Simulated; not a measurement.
# Ti2Cl2O2, a composed functional: a self-consistent calculation at fixed positions

Program: an electronic-structure code (development build), plane waves with its own PAW datasets. The cell is strained, with displaced atoms. It was generated, and needn't be a real material.

## Input

Lengths are in Å, energies in eV and positions fractional. Keys for the starting density, mixing and convergence are left out.

```yaml
crystal:
  lattice:
    - [3.829909, -0.006678, 0.017489]
    - [-0.005956, 3.491104, 0.027351]
    - [0.037055, 0.064978, 8.149631]
  atoms:
    - { symbol: Ti, position: [0.02539, 0.52607, 0.120734], spin: 1.0 }
    - { symbol: Ti, position: [0.473835, 0.98622, 0.877394], spin: -1.0 }
    - { symbol: Cl, position: [0.978213, 0.035812, 0.357443], spin: 0.0 }
    - { symbol: Cl, position: [0.508462, 0.514328, 0.692422], spin: 0.0 }
    - { symbol: O, position: [0.027206, 0.979403, 0.931265], spin: 0.0 }
    - { symbol: O, position: [0.542753, 0.508471, 0.050947], spin: 0.0 }
kpoints:
  mp_grid: { grid: [5, 5, 3], shift: [0, 0, 0] }
magnetization:
  spin_polarized: true
scf:
  occupations: { method: gaussian, width: 0.0183 }
hamiltonian:
  pseudopotentials: { kind: paw }
  xc:
    exchange: pbe
    correlation: pbe
    exx: { coeff: 0.47, omega: 0.331 }
basis:
  ecutwfc: 420
```

## Result

- Free energy: -8303.5778 eV per cell, -1383.9296 eV per atom (its zero depends on the PAW datasets)
- Energy extrapolated to zero smearing: -8303.5778 eV per cell
- Valence electrons: 50
- k-points at the start of the run: 38
- Spin: collinear
- Total spin moment of the cell: about 0.0 μB

Electrons near each atom are the smooth valence density's integral over a sphere (radii in Å: Ti 1.40, Cl 1.28, O 0.95). The spheres may overlap, only waves up to 11 Å⁻¹ are summed, and the values aren't ionic charges. The spin moments are the program's own, from other spheres that don't overlap.

| Atom | Electrons | Spin moment, μB |
|---|---|---|
| Ti 1 | 10.82 | 0.72 |
| Ti 2 | 11.55 | -0.62 |
| Cl 3 | 6.22 | 0.00 |
| Cl 4 | 6.38 | -0.01 |
| O 5 | 5.85 | 0.03 |
| O 6 | 5.81 | -0.03 |

Long-wave Fourier components of the smooth valence density, as its integral over the cell times exp(-iG·r), in electrons:

| h k l | d, Å | Re | Im |
|---|---|---|---|
| 0 0 1 | 8.149 | 20.2 | 1.71 |
| 0 0 2 | 4.074 | 3.60 | 2.54 |
| 1 0 0 | 3.830 | -0.02 | -1.37 |
| 0 1 0 | 3.491 | 0.00 | 2.33 |
| 1 0 1 | 3.478 | -0.10 | -16.3 |
| 1 0 -1 | 3.454 | -2.30 | 12.7 |
| 0 1 1 | 3.227 | -2.03 | 9.70 |
| 0 1 -1 | 3.191 | -0.33 | -4.52 |
| 1 0 2 | 2.803 | 2.29 | -2.51 |
| 1 0 -2 | 2.778 | 0.19 | 2.70 |
| 0 0 3 | 2.716 | 0.28 | -2.28 |
| 0 1 2 | 2.672 | 1.75 | 23.8 |
| 0 1 -2 | 2.630 | -0.27 | -22.2 |
| 1 -1 0 | 2.584 | 0.49 | -1.59 |

This state isn't known to be the ground state.
